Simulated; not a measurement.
# DyPd, PBE: a self-consistent calculation at fixed positions

Program: an electronic-structure code (development build), plane waves with its own PAW datasets. The cell is a known structure type with other elements put in, at an estimated volume. It was generated, and needn't be a real material.

## Input

Lengths are in Å, energies in eV and positions fractional. Keys for the starting density, mixing and convergence are left out.

```yaml
crystal:
  lattice:
    - [3.474741, 0.0, 0.0]
    - [0.0, 3.474741, 0.0]
    - [0.0, 0.0, 3.474741]
  atoms:
    - { symbol: Dy, position: [0.0, 0.0, 0.0] }
    - { symbol: Pd, position: [0.5, 0.5, 0.5] }
kpoints:
  mp_grid: { grid: [5, 5, 5], shift: [0.0, 0.0, 0.0] }
magnetization:
  spin_polarized: false
scf:
  occupations: { method: fermi_dirac }
  lower_state_search: "off"
hamiltonian:
  pseudopotentials: { kind: paw }
  xc: pbe
basis:
  ecutwfc: 420
```

## Result

- Free energy: -17576.2534 eV per cell, -8788.1267 eV per atom (its zero depends on the PAW datasets)
- Energy extrapolated to zero smearing: -17575.8610 eV per cell
- Valence electrons: 38
- k-points at the start of the run: 10
- Spin: not polarised

Electrons near each atom are the smooth valence density's integral over a sphere (radii in Å: Dy 1.40, Pd 1.40). The spheres may overlap, only waves up to 11 Å⁻¹ are summed, and the values aren't ionic charges.

| Atom | Electrons |
|---|---|
| Dy 1 | 17.99 |
| Pd 2 | 17.28 |

Long-wave Fourier components of the smooth valence density, as its integral over the cell times exp(-iG·r), in electrons:

| h k l | d, Å | Re | Im |
|---|---|---|---|
| 0 0 1 | 3.475 | 0.97 | 0.00 |
| 0 1 0 | 3.475 | 0.97 | 0.00 |
| 1 0 0 | 3.475 | 0.97 | 0.00 |
| 0 1 1 | 2.457 | 20.4 | 0.00 |
| 0 1 -1 | 2.457 | 20.4 | 0.00 |
| 1 0 1 | 2.457 | 20.4 | 0.00 |
| 1 0 -1 | 2.457 | 20.4 | 0.00 |
| 1 1 0 | 2.457 | 20.4 | 0.00 |
| 1 -1 0 | 2.457 | 20.4 | 0.00 |
| 1 1 1 | 2.006 | 1.39 | 0.00 |
| 1 1 -1 | 2.006 | 1.39 | 0.00 |
| 1 -1 1 | 2.006 | 1.39 | 0.00 |
| 1 -1 -1 | 2.006 | 1.39 | 0.00 |
| 0 0 2 | 1.737 | 12.9 | 0.00 |

This state isn't known to be the ground state.
